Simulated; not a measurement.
# TeRb2, a composed functional: a self-consistent calculation at fixed positions

Program: an electronic-structure code (development build), plane waves with its own PAW datasets. The cell is a known structure type with other elements put in, at an estimated volume. It was generated, and needn't be a real material.

## Input

Lengths are in Å, energies in eV and positions fractional. Keys for the starting density, mixing and convergence are left out.

```yaml
crystal:
  lattice:
    - [0.0, 4.088228, 4.088228]
    - [4.088228, 0.0, 4.088228]
    - [4.088228, 4.088228, 0.0]
  atoms:
    - { symbol: Te, position: [0.0, 0.0, 0.0] }
    - { symbol: Rb, position: [0.25, 0.25, 0.25] }
    - { symbol: Rb, position: [0.75, 0.75, 0.75] }
kpoints:
  mp_grid: { grid: [4, 4, 4], shift: [0.0, 0.0, 0.0] }
magnetization:
  spin_polarized: false
scf:
  occupations: { method: fermi_dirac }
  lower_state_search: "off"
hamiltonian:
  pseudopotentials: { kind: paw }
  xc:
    exchange: { pbe: { weight: 1.0, kappa: 0.642, mu: 0.2155 } }
    correlation: { pbe: { weight: 1.0, beta: 0.0841 } }
basis:
  ecutwfc: 420
```

## Result

- Free energy: -13483.3892 eV per cell, -4494.4631 eV per atom (its zero depends on the PAW datasets)
- Energy extrapolated to zero smearing: -13483.3892 eV per cell
- Valence electrons: 34
- k-points at the start of the run: 8
- Spin: not polarised

Electrons near each atom are the smooth valence density's integral over a sphere (radii in Å: Te 1.40, Rb 1.40). The spheres may overlap, only waves up to 11 Å⁻¹ are summed, and the values aren't ionic charges.

| Atom | Electrons |
|---|---|
| Te 1 | 14.19 |
| Rb 2 | 7.48 |
| Rb 3 | 7.48 |

Long-wave Fourier components of the smooth valence density, as its integral over the cell times exp(-iG·r), in electrons:

| h k l | d, Å | Re | Im |
|---|---|---|---|
| 0 0 1 | 4.721 | 12.9 | 0.00 |
| 0 1 0 | 4.721 | 12.9 | 0.00 |
| 1 0 0 | 4.721 | 12.9 | 0.00 |
| 1 1 1 | 4.721 | 12.9 | 0.00 |
| 0 1 1 | 4.088 | 0.51 | 0.00 |
| 1 0 1 | 4.088 | 0.51 | 0.00 |
| 1 1 0 | 4.088 | 0.51 | 0.00 |
| 0 1 -1 | 2.891 | 17.0 | 0.00 |
| 1 0 -1 | 2.891 | 17.0 | 0.00 |
| 1 1 2 | 2.891 | 17.0 | 0.00 |
| 1 -1 0 | 2.891 | 17.0 | 0.00 |
| 1 2 1 | 2.891 | 17.0 | 0.00 |
| 2 1 1 | 2.891 | 17.0 | 0.00 |
| 0 1 2 | 2.465 | 7.61 | 0.00 |

This state isn't known to be the ground state.
